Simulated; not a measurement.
# PbCoO3, a composed functional: a self-consistent calculation at fixed positions

Program: an electronic-structure code (development build), plane waves with its own PAW datasets. The cell is a known structure type with other elements put in, at an estimated volume. It was generated, and needn't be a real material.

## Input

Lengths are in Å, energies in eV and positions fractional. Keys for the starting density, mixing and convergence are left out.

```yaml
crystal:
  lattice:
    - [3.82964633, 0.0, 0.0]
    - [0.0, 3.82964633, 0.0]
    - [0.0, 0.0, 3.96048518]
  atoms:
    - { symbol: Pb, position: [0.0, 0.0, 0.0] }
    - { symbol: Co, position: [0.5, 0.5, 0.5284], spin: 3.0 }
    - { symbol: O, position: [0.5, 0.5, 0.084] }
    - { symbol: O, position: [0.5, 0.0, 0.582] }
    - { symbol: O, position: [0.0, 0.5, 0.582] }
kpoints:
  mp_grid: { grid: [5, 5, 5], shift: [0, 0, 0] }
magnetization:
  spin_polarized: true
scf:
  occupations: { method: fermi_dirac }
hamiltonian:
  pseudopotentials: { kind: paw }
  xc: { exchange: pbe, correlation: pbe, exx: { coeff: 0.384 } }
basis:
  ecutwfc: 420
```

## Result

- Free energy: -18728.8726 eV per cell, -3745.7745 eV per atom (its zero depends on the PAW datasets)
- Energy extrapolated to zero smearing: -18728.8692 eV per cell
- Valence electrons: 49
- k-points at the start of the run: 18
- Spin: collinear
- Total spin moment of the cell: about 3.1 μB

Electrons near each atom are the smooth valence density's integral over a sphere (radii in Å: Pb 1.40, Co 1.39, O 0.95). The spheres may overlap, only waves up to 11 Å⁻¹ are summed, and the values aren't ionic charges. The spin moments are the program's own, from other spheres that don't overlap.

| Atom | Electrons | Spin moment, μB |
|---|---|---|
| Pb 1 | 11.76 | 0.01 |
| Co 2 | 17.47 | 2.73 |
| O 3 | 5.71 | 0.29 |
| O 4 | 5.70 | -0.11 |
| O 5 | 5.70 | -0.11 |

Long-wave Fourier components of the smooth valence density, as the integral over the cell of the density times exp(-iG·r), in electrons:

| h k l | d, Å | Re | Im |
|---|---|---|---|
| 0 0 1 | 3.961 | -8.67 | 4.82 |
| 0 1 0 | 3.830 | -9.41 | 0.00 |
| 1 0 0 | 3.830 | -9.41 | 0.00 |
| 0 1 1 | 2.753 | 14.6 | 0.08 |
| 0 1 -1 | 2.753 | 14.6 | -0.08 |
| 1 0 1 | 2.753 | 14.6 | 0.08 |
| 1 0 -1 | 2.753 | 14.6 | -0.08 |
| 1 1 0 | 2.708 | 14.0 | 0.00 |
| 1 -1 0 | 2.708 | 14.0 | 0.00 |
| 1 1 1 | 2.235 | 4.15 | -3.44 |
| 1 1 -1 | 2.235 | 4.15 | 3.44 |
| 1 -1 1 | 2.235 | 4.15 | -3.44 |
| 1 -1 -1 | 2.235 | 4.15 | 3.44 |
| 0 0 2 | 1.980 | 17.6 | -11.0 |

This state isn't known to be the ground state. A hybrid can settle in a wrong state on a partly filled d or f shell, so these values are doubtful.
